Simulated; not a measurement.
# Se4H2Ni4, PBE: a self-consistent calculation at fixed positions

Program: an electronic-structure code (development build), plane waves with its own PAW datasets. The cell is a known structure type with other elements put in, at an estimated volume. It was generated, and needn't be a real material.

## Input

Lengths are in Å, energies in eV and positions fractional. Keys for the starting density, mixing and convergence are left out.

```yaml
crystal:
  lattice:
    - [1.761748, 5.285244, -6.077758]
    - [3.523496, 0.0, 0.0]
    - [-1.761748, 1.761748, 6.077758]
  atoms:
    - { symbol: Se, position: [0.32, 0.36, 0.04] }
    - { symbol: Se, position: [0.82, 0.36, 0.54] }
    - { symbol: Se, position: [0.18, 0.64, 0.46] }
    - { symbol: Se, position: [0.68, 0.64, 0.96] }
    - { symbol: H, position: [0.0, 0.0, 0.0] }
    - { symbol: H, position: [0.5, 0.0, 0.5] }
    - { symbol: Ni, position: [0.125, 0.25, 0.625] }
    - { symbol: Ni, position: [0.625, 0.25, 0.125] }
    - { symbol: Ni, position: [0.375, 0.75, 0.875] }
    - { symbol: Ni, position: [0.875, 0.75, 0.375] }
kpoints:
  mp_grid: { grid: [3, 5, 4], shift: [0.0, 0.5, 0.5] }
magnetization:
  spin_polarized: true
  magnetic_field: 360.42
scf:
  occupations: { method: fermi_dirac, width: 0.1312 }
hamiltonian:
  pseudopotentials: { kind: paw }
  xc: pbe
basis:
  ecutwfc: 420
```

## Result

- Free energy: -45263.2438 eV per cell, -4526.3244 eV per atom (its zero depends on the PAW datasets)
- Energy extrapolated to zero smearing: -45263.0416 eV per cell
- Valence electrons: 138
- k-points at the start of the run: 30
- Spin: collinear
- Total spin moment of the cell: about 0.7 μB

Electrons near each atom are the smooth valence density's integral over a sphere (radii in Å: Se 1.40, H 0.66, Ni 1.38). The spheres may overlap, only waves up to 11 Å⁻¹ are summed, and the values aren't ionic charges. The spin moments are the program's own, from other spheres that don't overlap.

| Atom | Electrons | Spin moment, μB |
|---|---|---|
| Se 1 | 15.47 | -0.01 |
| Se 2 | 15.47 | -0.01 |
| Se 3 | 15.47 | -0.01 |
| Se 4 | 15.47 | -0.01 |
| H 5 | 0.47 | 0.50 |
| H 6 | 0.47 | 0.50 |
| Ni 7 | 18.57 | -0.07 |
| Ni 8 | 18.57 | -0.07 |
| Ni 9 | 18.57 | -0.07 |
| Ni 10 | 18.57 | -0.07 |

Long-wave Fourier components of the smooth valence density, as its integral over the cell times exp(-iG·r), in electrons:

| h k l | d, Å | Re | Im |
|---|---|---|---|
| 1 0 -1 | 6.078 | -75.4 | 0.00 |
| 0 1 0 | 3.384 | -28.2 | 0.00 |
| 1 1 -1 | 3.384 | -28.2 | 0.00 |
| 1 0 1 | 3.384 | -28.2 | 0.00 |
| 2 0 0 | 3.384 | -28.2 | 0.00 |
| 2 0 -2 | 3.039 | 15.5 | 0.00 |
| 0 0 2 | 2.659 | 36.1 | 0.00 |
| 1 -1 -1 | 2.659 | 36.1 | 0.00 |
| 2 1 -2 | 2.659 | 36.1 | 0.00 |
| 3 0 -1 | 2.659 | 36.1 | 0.00 |
| 1 -1 1 | 2.491 | -10.1 | 0.00 |
| 2 1 0 | 2.491 | -10.1 | 0.00 |
| 0 1 -2 | 2.305 | 40.9 | 0.00 |
| 1 1 1 | 2.305 | 40.9 | 0.00 |

This state isn't known to be the ground state.
